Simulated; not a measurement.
# K2NaTe6Ta, a composed functional: a self-consistent calculation at fixed positions

Program: an electronic-structure code (development build), plane waves with its own PAW datasets. The cell is a known structure type with other elements put in, then strained and with its atoms displaced. It was generated, and needn't be a real material.

## Input

Lengths are in Å, energies in eV and positions fractional. Keys for the starting density, mixing and convergence are left out.

```yaml
crystal:
  lattice:
    - [-0.014668, 5.190532, 5.172062]
    - [5.142795, 0.012809, 5.144585]
    - [5.169159, 5.189418, -0.013554]
  atoms:
    - { symbol: K, position: [0.247721, 0.256216, 0.24583] }
    - { symbol: K, position: [0.742079, 0.759215, 0.751937] }
    - { symbol: Na, position: [0.504162, 0.510964, 0.481253] }
    - { symbol: Te, position: [0.762414, 0.245938, 0.236622] }
    - { symbol: Te, position: [0.234824, 0.747952, 0.246659] }
    - { symbol: Te, position: [0.236867, 0.775983, 0.745456] }
    - { symbol: Te, position: [0.761052, 0.254433, 0.765423] }
    - { symbol: Te, position: [0.238695, 0.241149, 0.75713] }
    - { symbol: Te, position: [0.75543, 0.748725, 0.243418] }
    - { symbol: Ta, position: [0.011235, 0.984382, 0.011226] }
kpoints:
  mp_grid: { grid: [3, 3, 3], shift: [0.0, 0.0, 0.0] }
magnetization:
  spin_polarized: false
scf:
  occupations: { method: fermi_dirac }
  lower_state_search: "off"
hamiltonian:
  pseudopotentials: { kind: paw }
  xc:
    exchange: { pbe: { weight: 1.0, kappa: 1.106, mu: 0.2273 } }
    correlation: pbe
basis:
  ecutwfc: 420
```

## Result

- Free energy: -56474.7632 eV per cell, -5647.4763 eV per atom (its zero depends on the PAW datasets)
- Energy extrapolated to zero smearing: -56474.6176 eV per cell
- Valence electrons: 136
- k-points at the start of the run: 14
- Spin: not polarised

Electrons near each atom are the smooth valence density's integral over a sphere (radii in Å: K 1.40, Na 1.40, Te 1.40, Ta 1.40). The spheres may overlap, only waves up to 11 Å⁻¹ are summed, and the values aren't ionic charges.

| Atom | Electrons |
|---|---|
| K 1 | 7.85 |
| K 2 | 7.85 |
| Na 3 | 8.83 |
| Te 4 | 14.27 |
| Te 5 | 14.38 |
| Te 6 | 14.30 |
| Te 7 | 14.20 |
| Te 8 | 14.26 |
| Te 9 | 14.27 |
| Ta 10 | 11.99 |

Long-wave Fourier components of the smooth valence density, as its integral over the cell times exp(-iG·r), in electrons:

| h k l | d, Å | Re | Im |
|---|---|---|---|
| 1 0 0 | 5.987 | 8.18 | -0.49 |
| 0 0 1 | 5.986 | 6.45 | -1.75 |
| 1 1 1 | 5.965 | 8.87 | -0.75 |
| 0 1 0 | 5.945 | 5.33 | 1.47 |
| 1 0 1 | 5.184 | 30.1 | 1.35 |
| 1 1 0 | 5.165 | 29.9 | -3.14 |
| 0 1 1 | 5.163 | 30.1 | 1.19 |
| 1 0 -1 | 3.666 | 5.14 | 1.11 |
| 2 1 1 | 3.664 | 5.71 | -1.91 |
| 1 1 2 | 3.662 | 5.51 | 1.57 |
| 1 -1 0 | 3.654 | 5.26 | -2.40 |
| 0 1 -1 | 3.654 | 4.60 | -4.73 |
| 1 2 1 | 3.637 | 4.90 | -1.45 |
| 2 0 1 | 3.126 | -0.31 | -1.69 |

This state isn't known to be the ground state.
